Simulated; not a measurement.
# BSi, a composed functional: a self-consistent calculation at fixed positions

Program: an electronic-structure code (development build), plane waves with its own PAW datasets. The system is an isolated atom, molecule or cluster in a periodic box.

## Input

Lengths are in Å, energies in eV and positions fractional. Keys for the starting density, mixing and convergence are left out.

```yaml
crystal:
  lattice:
    - [10.732706, 0.0, 0.0]
    - [0.0, 10.732706, 0.0]
    - [0.0, 0.0, 10.732706]
  atoms:
    - { symbol: B, position: [0.5, 0.5, 0.362889936], spin: 0.5 }
    - { symbol: Si, position: [0.5, 0.5, 0.637110064], spin: 0.5 }
kpoints:
  mp_grid: { grid: [1, 1, 1], shift: [0, 0, 0] }
magnetization:
  spin_polarized: true
scf:
  occupations: { method: fermi_dirac, width: 0.0309 }
hamiltonian:
  pseudopotentials: { kind: paw }
  xc: { exchange: pbe, correlation: pbe, exx: { coeff: 0.226 } }
basis:
  ecutwfc: 420
```

## Result

- Free energy: -782.9770 eV per cell, -391.4885 eV per atom (its zero depends on the PAW datasets)
- Valence electrons: 7
- k-points at the start of the run: 1
- Spin: collinear
- Total spin moment of the cell: about 3.0 μB

Electrons near each atom are the smooth valence density's integral over a sphere (radii in Å: B 1.15, Si 1.40). The spheres may overlap, only waves up to 11 Å⁻¹ are summed, and the values aren't ionic charges. The spin moments are the program's own, from other spheres that don't overlap.

| Atom | Electrons | Spin moment, μB |
|---|---|---|
| B 1 | 1.84 | 0.64 |
| Si 2 | 2.56 | 0.96 |

Long-wave Fourier components of the smooth valence density, as its integral over the cell times exp(-iG·r), in electrons:

| h k l | d, Å | Re | Im |
|---|---|---|---|
| 0 0 1 | 10.733 | -4.18 | 0.70 |
| 0 1 0 | 10.733 | -6.32 | 0.00 |
| 1 0 0 | 10.733 | -6.32 | 0.00 |
| 0 1 1 | 7.589 | 3.78 | -0.54 |
| 0 1 -1 | 7.589 | 3.78 | 0.54 |
| 1 0 1 | 7.589 | 3.78 | -0.54 |
| 1 0 -1 | 7.589 | 3.78 | 0.54 |
| 1 1 0 | 7.589 | 5.72 | 0.00 |
| 1 -1 0 | 7.589 | 5.72 | 0.00 |
| 1 1 1 | 6.197 | -3.42 | 0.41 |
| 1 1 -1 | 6.197 | -3.42 | -0.41 |
| 1 -1 1 | 6.197 | -3.42 | 0.41 |
| 1 -1 -1 | 6.197 | -3.42 | -0.41 |
| 0 0 2 | 5.366 | -0.59 | -0.58 |

This state isn't known to be the ground state.
